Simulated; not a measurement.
# Te4Sb2Ag2, r2SCAN: a self-consistent calculation at fixed positions

Program: an electronic-structure code (development build), plane waves with its own PAW datasets. The cell is a known structure type with other elements put in, at an estimated volume, with no exact symmetry. It was generated, and needn't be a real material.

## Input

Lengths are in Å, energies in eV and positions fractional. Keys for the starting density, mixing and convergence are left out.

```yaml
crystal:
  lattice:
    - [4.32535836, -0.04363944, -6.01465358]
    - [0.0010027, 4.31707118, 0.03156636]
    - [4.35750632, 0.04564485, 6.03738584]
  atoms:
    - { symbol: Te, position: [0.001412, 0.996377, 0.007396] }
    - { symbol: Te, position: [0.503202, 0.996588, 0.498767] }
    - { symbol: Te, position: [0.998262, 0.504144, 0.496102] }
    - { symbol: Te, position: [0.49845, 0.502308, 0.002717] }
    - { symbol: Sb, position: [0.245756, 0.008641, 0.751024] }
    - { symbol: Sb, position: [0.754881, 0.991109, 0.255856] }
    - { symbol: Ag, position: [0.247023, 0.500065, 0.251027] }
    - { symbol: Ag, position: [0.753657, 0.490453, 0.754478] }
kpoints:
  mp_grid: { grid: [3, 4, 3], shift: [0.5, 0.5, 0.0] }
magnetization:
  spin_polarized: false
scf:
  occupations: { method: fermi_dirac }
  lower_state_search: "off"
hamiltonian:
  pseudopotentials: { kind: paw }
  xc: r2scan
basis:
  ecutwfc: 500
```

## Result

- Free energy: -56185.7672 eV per cell, -7023.2209 eV per atom (its zero depends on the PAW datasets)
- Energy extrapolated to zero smearing: -56185.7117 eV per cell
- Valence electrons: 132
- k-points at the start of the run: 18
- Spin: not polarised

Electrons near each atom are the smooth valence density's integral over a sphere (radii in Å: Te 1.40, Sb 1.40, Ag 1.40). The spheres may overlap, only waves up to 11 Å⁻¹ are summed, and the values aren't ionic charges.

| Atom | Electrons |
|---|---|
| Te 1 | 14.07 |
| Te 2 | 14.06 |
| Te 3 | 14.09 |
| Te 4 | 14.07 |
| Sb 5 | 12.94 |
| Sb 6 | 12.97 |
| Ag 7 | 17.92 |
| Ag 8 | 17.90 |

Long-wave Fourier components of the smooth valence density, as the integral over the cell of the density times exp(-iG·r), in electrons:

| h k l | d, Å | Re | Im |
|---|---|---|---|
| 0 0 1 | 7.062 | -0.03 | -1.36 |
| 1 0 0 | 7.027 | 1.47 | 0.17 |
| 1 0 -1 | 6.026 | 8.59 | -0.03 |
| 1 0 1 | 4.341 | -8.40 | -1.08 |
| 0 1 0 | 4.317 | -8.43 | 0.12 |
| 0 1 1 | 3.698 | 1.37 | -0.26 |
| 1 -1 0 | 3.692 | 0.24 | 0.02 |
| 0 1 -1 | 3.669 | -2.63 | -0.06 |
| 1 1 0 | 3.665 | -0.26 | 0.26 |
| 1 0 -2 | 3.653 | 0.03 | 0.42 |
| 2 0 -1 | 3.638 | 0.03 | 1.25 |
| 1 -1 -1 | 3.534 | -5.24 | 0.24 |
| 0 0 2 | 3.531 | -5.30 | 1.16 |
| 2 0 0 | 3.514 | -5.25 | 0.01 |

This state isn't known to be the ground state.
